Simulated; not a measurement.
# SnSe4Cu2Zn, PBE: a self-consistent calculation at fixed positions

Program: an electronic-structure code (development build), plane waves with its own PAW datasets. The cell is disordered. It was generated, and needn't be a real material.

## Input

Lengths are in Å, energies in eV and positions fractional. Keys for the starting density, mixing and convergence are left out.

```yaml
crystal:
  lattice:
    - [5.997275, -0.227878, -0.132793]
    - [-0.331757, 6.142006, -0.291849]
    - [0.041314, -0.349557, 5.74888]
  atoms:
    - { symbol: Sn, position: [0.566387, 0.096962, 0.295794] }
    - { symbol: Se, position: [0.057795, 0.746189, 0.099456] }
    - { symbol: Se, position: [0.653459, 0.600072, 0.36636] }
    - { symbol: Se, position: [0.17619, 0.275254, 0.047216] }
    - { symbol: Se, position: [0.693001, 0.878242, 0.81589] }
    - { symbol: Cu, position: [0.115595, 0.021998, 0.567188] }
    - { symbol: Cu, position: [0.72767, 0.386838, 0.863777] }
    - { symbol: Zn, position: [0.253952, 0.567784, 0.659482] }
kpoints:
  mp_grid: { grid: [3, 3, 3], shift: [0.5, 0.5, 0.5] }
magnetization:
  spin_polarized: false
scf:
  occupations: { method: fermi_dirac }
  lower_state_search: "off"
hamiltonian:
  pseudopotentials: { kind: paw }
  xc: pbe
basis:
  ecutwfc: 420
```

## Result

- Free energy: -44466.0459 eV per cell, -5558.2557 eV per atom (its zero depends on the PAW datasets)
- Energy extrapolated to zero smearing: -44465.9630 eV per cell
- Valence electrons: 128
- k-points at the start of the run: 14
- Spin: not polarised

Electrons near each atom are the smooth valence density's integral over a sphere (radii in Å: Sn 1.40, Se 1.40, Cu 1.40, Zn 1.40). The spheres may overlap, only waves up to 11 Å⁻¹ are summed, and the values aren't ionic charges.

| Atom | Electrons |
|---|---|
| Sn 1 | 11.96 |
| Se 2 | 14.64 |
| Se 3 | 14.73 |
| Se 4 | 14.69 |
| Se 5 | 14.73 |
| Cu 6 | 17.95 |
| Cu 7 | 17.93 |
| Zn 8 | 10.76 |

Long-wave Fourier components of the smooth valence density, as its integral over the cell times exp(-iG·r), in electrons:

| h k l | d, Å | Re | Im |
|---|---|---|---|
| 0 1 0 | 6.095 | 0.16 | 2.30 |
| 1 0 0 | 5.977 | 6.18 | 7.05 |
| 0 0 1 | 5.724 | 7.80 | 8.10 |
| 1 -1 0 | 4.480 | 14.1 | -12.8 |
| 0 1 -1 | 4.422 | -13.3 | -7.74 |
| 1 0 -1 | 4.182 | 13.3 | 3.01 |
| 1 0 1 | 4.088 | 3.50 | 12.2 |
| 1 1 0 | 4.083 | 2.07 | -4.93 |
| 0 1 1 | 3.961 | -10.5 | -9.54 |
| 1 -1 1 | 3.642 | -25.8 | 0.49 |
| 1 1 -1 | 3.473 | -19.0 | 0.94 |
| 1 -1 -1 | 3.424 | -0.31 | -0.14 |
| 1 1 1 | 3.192 | -8.59 | 24.2 |
| 0 2 0 | 3.048 | 7.15 | -0.16 |

This state isn't known to be the ground state.
